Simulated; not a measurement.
# Nb6Pt2, LDA: a self-consistent calculation at fixed positions

Program: an electronic-structure code (development build), plane waves with its own PAW datasets. The cell matches entry 1537863 of the Crystallography Open Database, at 0.973 times its volume per atom.

## Input

Lengths are in Å, energies in eV and positions fractional. Keys for the starting density, mixing and convergence are left out.

```yaml
crystal:
  lattice:
    - [5.11191686, 0.0, 0.0]
    - [0.0, 5.11191686, 0.0]
    - [0.0, 0.0, 5.11191686]
  atoms:
    - { symbol: Nb, position: [0.25, 0.0, 0.5], spin: 1, spin_axis: [0.53071, 0.15674, 0.83293] }
    - { symbol: Nb, position: [0.5, 0.75, 0.0], spin: 1, spin_axis: [-0.31409, -0.66147, -0.68104] }
    - { symbol: Nb, position: [0.75, 0.0, 0.5], spin: 1, spin_axis: [0.77625, -0.21725, 0.59182] }
    - { symbol: Nb, position: [0.5, 0.25, 0.0], spin: 1, spin_axis: [0.69295, -0.45425, 0.55989] }
    - { symbol: Nb, position: [0.0, 0.5, 0.75], spin: 1, spin_axis: [0.96525, 0.23073, 0.12269] }
    - { symbol: Nb, position: [0.0, 0.5, 0.25], spin: 1, spin_axis: [-0.23085, 0.69668, 0.67923] }
    - { symbol: Pt, position: [0.0, 0.0, 0.0] }
    - { symbol: Pt, position: [0.5, 0.5, 0.5] }
kpoints:
  mp_grid: { grid: [4, 4, 4], shift: [0.0, 0.0, 0.0] }
magnetization:
  noncollinear: true
  spin_orbit: false
scf:
  occupations: { method: fermi_dirac }
hamiltonian:
  pseudopotentials: { kind: paw }
  xc: lda
basis:
  ecutwfc: 420
```

## Result

- Free energy: -51149.1603 eV per cell, -6393.6450 eV per atom (its zero depends on the PAW datasets)
- Energy extrapolated to zero smearing: -51149.0120 eV per cell
- Valence electrons: 114
- k-points at the start of the run: 64
- Spin: spinor wavefunctions, with every site's spin moment under 0.01 μB

Electrons near each atom are the smooth valence density's integral over a sphere (radii in Å: Nb 1.40, Pt 1.40). The spheres may overlap, only waves up to 11 Å⁻¹ are summed, and the values aren't ionic charges.

| Atom | Electrons |
|---|---|
| Nb 1 | 11.58 |
| Nb 2 | 11.58 |
| Nb 3 | 11.58 |
| Nb 4 | 11.58 |
| Nb 5 | 11.58 |
| Nb 6 | 11.58 |
| Pt 7 | 17.23 |
| Pt 8 | 17.23 |

Long-wave Fourier components of the smooth valence density, as its integral over the cell times exp(-iG·r), in electrons:

| h k l | d, Å | Re | Im |
|---|---|---|---|
| 0 1 1 | 3.615 | 8.80 | 0.00 |
| 0 1 -1 | 3.615 | 8.80 | 0.00 |
| 1 0 1 | 3.615 | 8.80 | 0.00 |
| 1 0 -1 | 3.615 | 8.80 | 0.00 |
| 1 1 0 | 3.615 | 8.80 | 0.00 |
| 1 -1 0 | 3.615 | 8.80 | 0.00 |
| 0 0 2 | 2.556 | 29.5 | 0.00 |
| 0 2 0 | 2.556 | 29.5 | 0.00 |
| 2 0 0 | 2.556 | 29.5 | 0.00 |
| 0 1 2 | 2.286 | 18.7 | 0.00 |
| 0 1 -2 | 2.286 | 18.7 | 0.00 |
| 0 2 1 | 2.286 | -18.7 | 0.00 |
| 0 2 -1 | 2.286 | -18.7 | 0.00 |
| 1 0 2 | 2.286 | -18.7 | 0.00 |

This state isn't known to be the ground state.
